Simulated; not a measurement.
# Cu2Eu3Cd2P4, r2SCAN: a self-consistent calculation at fixed positions

Program: an electronic-structure code (development build), plane waves with its own PAW datasets. The cell is a known structure type with other elements put in, then strained and with its atoms displaced. It was generated, and needn't be a real material.

## Input

Lengths are in Å, energies in eV and positions fractional. Keys for the starting density, mixing and convergence are left out.

```yaml
crystal:
  lattice:
    - [4.476902, 0.000505, 0.038468]
    - [-2.238014, 3.759411, -0.030189]
    - [0.140987, -0.046364, 16.094141]
  atoms:
    - { symbol: Cu, position: [0.325355, 0.668694, 0.134694] }
    - { symbol: Cu, position: [0.680439, 0.339972, 0.860584] }
    - { symbol: Eu, position: [0.003457, 0.992823, 0.002978] }
    - { symbol: Cd, position: [0.327125, 0.653082, 0.561009] }
    - { symbol: Cd, position: [0.672929, 0.338734, 0.439416] }
    - { symbol: Eu, position: [0.99621, 0.012557, 0.270035] }
    - { symbol: Eu, position: [0.996997, 0.005619, 0.722005] }
    - { symbol: P, position: [0.324809, 0.665334, 0.866504] }
    - { symbol: P, position: [0.667383, 0.328549, 0.135256] }
    - { symbol: P, position: [0.322572, 0.661054, 0.39066] }
    - { symbol: P, position: [0.657956, 0.337696, 0.607431] }
kpoints:
  mp_grid: { grid: [5, 5, 2], shift: [0.0, 0.0, 0.0] }
magnetization:
  spin_polarized: false
scf:
  occupations: { method: fermi_dirac, width: 0.0101 }
  lower_state_search: standard
hamiltonian:
  pseudopotentials: { kind: paw }
  xc: r2scan
basis:
  ecutwfc: 500
```

## Result

- Free energy: -59161.0325 eV per cell, -5378.2757 eV per atom (its zero depends on the PAW datasets)
- Energy extrapolated to zero smearing: -59161.0236 eV per cell
- Valence electrons: 149
- k-points at the start of the run: 26
- Spin: not polarised

Electrons near each atom are the smooth valence density's integral over a sphere (radii in Å: Cu 1.40, Eu 1.40, Cd 1.40, P 1.39). The spheres may overlap, only waves up to 11 Å⁻¹ are summed, and the values aren't ionic charges.

| Atom | Electrons |
|---|---|
| Cu 1 | 18.40 |
| Cu 2 | 18.37 |
| Eu 3 | 14.61 |
| Cd 4 | 18.77 |
| Cd 5 | 18.76 |
| Eu 6 | 14.64 |
| Eu 7 | 14.64 |
| P 8 | 4.36 |
| P 9 | 4.39 |
| P 10 | 4.48 |
| P 11 | 4.51 |

Long-wave Fourier components of the smooth valence density, as its integral over the cell times exp(-iG·r), in electrons:

| h k l | d, Å | Re | Im |
|---|---|---|---|
| 0 0 1 | 16.092 | -1.50 | -0.10 |
| 0 0 2 | 8.046 | 8.41 | -2.22 |
| 0 0 3 | 5.364 | -20.9 | -0.97 |
| 0 0 4 | 4.023 | -9.30 | -0.78 |
| 1 0 0 | 3.847 | 0.87 | 0.25 |
| 1 -1 0 | 3.846 | -3.39 | 1.10 |
| 0 1 0 | 3.760 | -4.46 | -0.84 |
| 1 -1 1 | 3.756 | 20.8 | -0.84 |
| 1 0 1 | 3.752 | 1.42 | -0.57 |
| 1 0 -1 | 3.731 | 23.3 | -0.31 |
| 1 -1 -1 | 3.725 | -0.08 | -1.18 |
| 0 1 -1 | 3.666 | 3.06 | 2.99 |
| 0 1 1 | 3.656 | 23.3 | 0.43 |
| 1 -1 2 | 3.494 | 17.5 | -3.25 |

This state isn't known to be the ground state.
